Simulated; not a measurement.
# RbWGe3, PBEsol with spin-orbit coupling: a self-consistent calculation at fixed positions

Program: an electronic-structure code (development build), plane waves with its own PAW datasets. The cell is a known structure type with other elements put in, at an estimated volume. It was generated, and needn't be a real material.

## Input

Lengths are in Å, energies in eV and positions fractional. Keys for the starting density, mixing and convergence are left out.

```yaml
crystal:
  lattice:
    - [4.833234, 0.0, 0.0]
    - [0.0, 4.833234, 0.0]
    - [0.0, 0.0, 4.833234]
  atoms:
    - { symbol: Rb, position: [0.0, 0.0, 0.0] }
    - { symbol: W, position: [0.5, 0.5, 0.5], spin: 1, spin_axis: [0.0, 0.0, 1.0] }
    - { symbol: Ge, position: [0.5, 0.5, 0.0] }
    - { symbol: Ge, position: [0.0, 0.5, 0.5] }
    - { symbol: Ge, position: [0.5, 0.0, 0.5] }
kpoints:
  mp_grid: { grid: [4, 4, 4], shift: [0.0, 0.0, 0.0] }
magnetization:
  noncollinear: true
  spin_orbit: true
scf:
  occupations: { method: fermi_dirac }
hamiltonian:
  pseudopotentials: { kind: paw_fr }
  xc: pbesol
basis:
  ecutwfc: 420
```

## Result

- Free energy: -26258.2471 eV per cell, -5251.6494 eV per atom (its zero depends on the PAW datasets)
- Energy extrapolated to zero smearing: -26258.2235 eV per cell
- Valence electrons: 65
- k-points at the start of the run: 18
- Spin: spinor wavefunctions, with every site's spin moment under 0.01 μB

Electrons near each atom are the smooth valence density's integral over a sphere (radii in Å: Rb 1.40, W 1.40, Ge 1.40). The spheres may overlap, only waves up to 11 Å⁻¹ are summed, and the values aren't ionic charges.

| Atom | Electrons |
|---|---|
| Rb 1 | 7.46 |
| W 2 | 12.90 |
| Ge 3 | 12.99 |
| Ge 4 | 12.99 |
| Ge 5 | 12.99 |

Long-wave Fourier components of the smooth valence density, as its integral over the cell times exp(-iG·r), in electrons:

| h k l | d, Å | Re | Im |
|---|---|---|---|
| 0 0 1 | 4.833 | -16.3 | 0.00 |
| 0 1 0 | 4.833 | -16.3 | 0.00 |
| 1 0 0 | 4.833 | -16.3 | 0.00 |
| 0 1 1 | 3.418 | 2.98 | 0.00 |
| 0 1 -1 | 3.418 | 2.98 | 0.00 |
| 1 0 1 | 3.418 | 2.98 | 0.00 |
| 1 0 -1 | 3.418 | 2.98 | 0.00 |
| 1 1 0 | 3.418 | 2.98 | 0.00 |
| 1 -1 0 | 3.418 | 2.98 | 0.00 |
| 1 1 1 | 2.791 | 24.7 | 0.00 |
| 1 1 -1 | 2.791 | 24.7 | 0.00 |
| 1 -1 1 | 2.791 | 24.7 | 0.00 |
| 1 -1 -1 | 2.791 | 24.7 | 0.00 |
| 0 0 2 | 2.417 | 33.4 | 0.00 |

This state isn't known to be the ground state.
